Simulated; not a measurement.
# BiCm, a composed functional: a self-consistent calculation at fixed positions

Program: an electronic-structure code (development build), plane waves with its own PAW datasets. The cell is strained, with displaced atoms. It was generated, and needn't be a real material.

## Input

Lengths are in Å, energies in eV and positions fractional. Keys for the starting density, mixing and convergence are left out.

```yaml
crystal:
  lattice:
    - [-0.016365, 3.26342, 3.183184]
    - [3.100805, 0.084385, 3.082434]
    - [3.149514, 3.211379, 0.035677]
  atoms:
    - { symbol: Bi, position: [0.010887, 0.025721, 0.973003] }
    - { symbol: Cm, position: [0.480482, 0.509095, 0.494132], spin: 7.0 }
kpoints:
  mp_grid: { grid: [5, 5, 5], shift: [0, 0, 0] }
magnetization:
  spin_polarized: true
scf:
  occupations: { method: fermi_dirac, width: 0.0187 }
hamiltonian:
  pseudopotentials: { kind: paw }
  xc:
    exchange: pbe
    correlation: pbe
    exx: [{ coeff: 0.233, omega: 0.983 }, { coeff: 0.092 }]
basis:
  ecutwfc: 420
```

## Result

- Free energy: -28590.7752 eV per cell, -14295.3876 eV per atom (its zero depends on the PAW datasets)
- Energy extrapolated to zero smearing: -28590.7751 eV per cell
- Valence electrons: 33
- k-points at the start of the run: 63
- Spin: collinear
- Total spin moment of the cell: about 7.0 μB

Electrons near each atom are the smooth valence density's integral over a sphere (radii in Å: Bi 1.40, Cm 1.40). The spheres may overlap, only waves up to 11 Å⁻¹ are summed, and the values aren't ionic charges. The spin moments are the program's own, from other spheres that don't overlap.

| Atom | Electrons | Spin moment, μB |
|---|---|---|
| Bi 1 | 13.15 | -0.09 |
| Cm 2 | 15.32 | 6.83 |

Long-wave Fourier components of the smooth valence density, as its integral over the cell times exp(-iG·r), in electrons:

| h k l | d, Å | Re | Im |
|---|---|---|---|
| 1 0 0 | 3.699 | -1.66 | -2.08 |
| 1 1 1 | 3.672 | -1.68 | -1.75 |
| 0 0 1 | 3.619 | -1.85 | 1.20 |
| 0 1 0 | 3.544 | -1.82 | -0.88 |
| 1 0 1 | 3.193 | 18.4 | 2.46 |
| 0 1 1 | 3.133 | 18.2 | -0.14 |
| 1 1 0 | 3.112 | 17.8 | -1.25 |
| 2 1 1 | 2.279 | 12.0 | 0.82 |
| 1 1 2 | 2.248 | 11.9 | 1.51 |
| 1 0 -1 | 2.232 | 11.6 | -0.66 |
| 1 -1 0 | 2.224 | 11.7 | 1.66 |
| 1 2 1 | 2.185 | 11.3 | -0.81 |
| 0 1 -1 | 2.182 | 11.1 | -2.23 |
| 2 1 2 | 1.943 | -1.03 | -1.20 |

This state isn't known to be the ground state. An open f shell has many self-consistent states, and a run often ends in a higher one.
